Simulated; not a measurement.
# Na6V2F6, a composed functional: a self-consistent calculation at fixed positions

Program: an electronic-structure code (development build), plane waves with its own PAW datasets. The cell is a known structure type with other elements put in, at an estimated volume. It was generated, and needn't be a real material.

## Input

Lengths are in Å, energies in eV and positions fractional. Keys for the starting density, mixing and convergence are left out.

```yaml
crystal:
  lattice:
    - [5.93012249, 0.0, 0.0]
    - [0.5062084, 6.07016229, 0.0]
    - [0.08263614, 2.82611832, 5.92712395]
  atoms:
    - { symbol: Na, position: [0.4366, 0.2585, 0.7445] }
    - { symbol: Na, position: [0.5634, 0.7415, 0.2555] }
    - { symbol: V, position: [0.359, 0.1907, 0.3115] }
    - { symbol: V, position: [0.641, 0.8093, 0.6885] }
    - { symbol: Na, position: [0.8556, 0.2345, 0.0237] }
    - { symbol: Na, position: [0.1444, 0.7655, 0.9763] }
    - { symbol: F, position: [0.3075, 0.923, 0.6242] }
    - { symbol: F, position: [0.6925, 0.077, 0.3758] }
    - { symbol: F, position: [0.2556, 0.47, 0.3429] }
    - { symbol: F, position: [0.7444, 0.53, 0.6571] }
    - { symbol: F, position: [0.246, 0.1008, 0.0995] }
    - { symbol: F, position: [0.754, 0.8992, 0.9005] }
    - { symbol: Na, position: [0.0629, 0.7683, 0.4444] }
    - { symbol: Na, position: [0.9371, 0.2317, 0.5556] }
kpoints:
  mp_grid: { grid: [3, 4, 3], shift: [0.0, 0.5, 0.5] }
magnetization:
  spin_polarized: false
scf:
  occupations: { method: fermi_dirac }
  lower_state_search: "off"
hamiltonian:
  pseudopotentials: { kind: paw }
  xc: { exchange: r2scan, correlation: pbesol }
basis:
  ecutwfc: 500
```

## Result

- Free energy: -19654.0261 eV per cell, -1403.8590 eV per atom (its zero depends on the PAW datasets)
- Energy extrapolated to zero smearing: -19653.7690 eV per cell
- Valence electrons: 122
- k-points at the start of the run: 18
- Spin: not polarised

Electrons near each atom are the smooth valence density's integral over a sphere (radii in Å: Na 1.40, V 1.40, F 0.96). The spheres may overlap, only waves up to 11 Å⁻¹ are summed, and the values aren't ionic charges.

| Atom | Electrons |
|---|---|
| Na 1 | 8.31 |
| Na 2 | 8.31 |
| V 3 | 12.83 |
| V 4 | 12.83 |
| Na 5 | 8.33 |
| Na 6 | 8.33 |
| F 7 | 6.80 |
| F 8 | 6.80 |
| F 9 | 6.80 |
| F 10 | 6.80 |
| F 11 | 6.79 |
| F 12 | 6.79 |
| Na 13 | 8.35 |
| Na 14 | 8.35 |

Long-wave Fourier components of the smooth valence density, as its integral over the cell times exp(-iG·r), in electrons:

| h k l | d, Å | Re | Im |
|---|---|---|---|
| 0 0 1 | 5.927 | -14.1 | 0.00 |
| 1 0 0 | 5.908 | -9.19 | 0.00 |
| 0 1 0 | 5.479 | 19.6 | 0.00 |
| 0 1 1 | 5.325 | -7.15 | 0.00 |
| 1 0 -1 | 4.239 | 23.2 | 0.00 |
| 1 1 0 | 4.202 | -11.7 | 0.00 |
| 1 0 1 | 4.131 | -13.3 | 0.00 |
| 1 1 1 | 4.080 | 14.9 | 0.00 |
| 1 -1 0 | 3.855 | 2.45 | 0.00 |
| 1 -1 -1 | 3.841 | -3.31 | 0.00 |
| 0 1 -1 | 3.366 | 12.4 | 0.00 |
| 0 1 2 | 3.259 | 4.71 | 0.00 |
| 0 2 1 | 3.033 | -23.7 | 0.00 |
| 1 1 -1 | 3.013 | -0.39 | 0.00 |

This state isn't known to be the ground state.
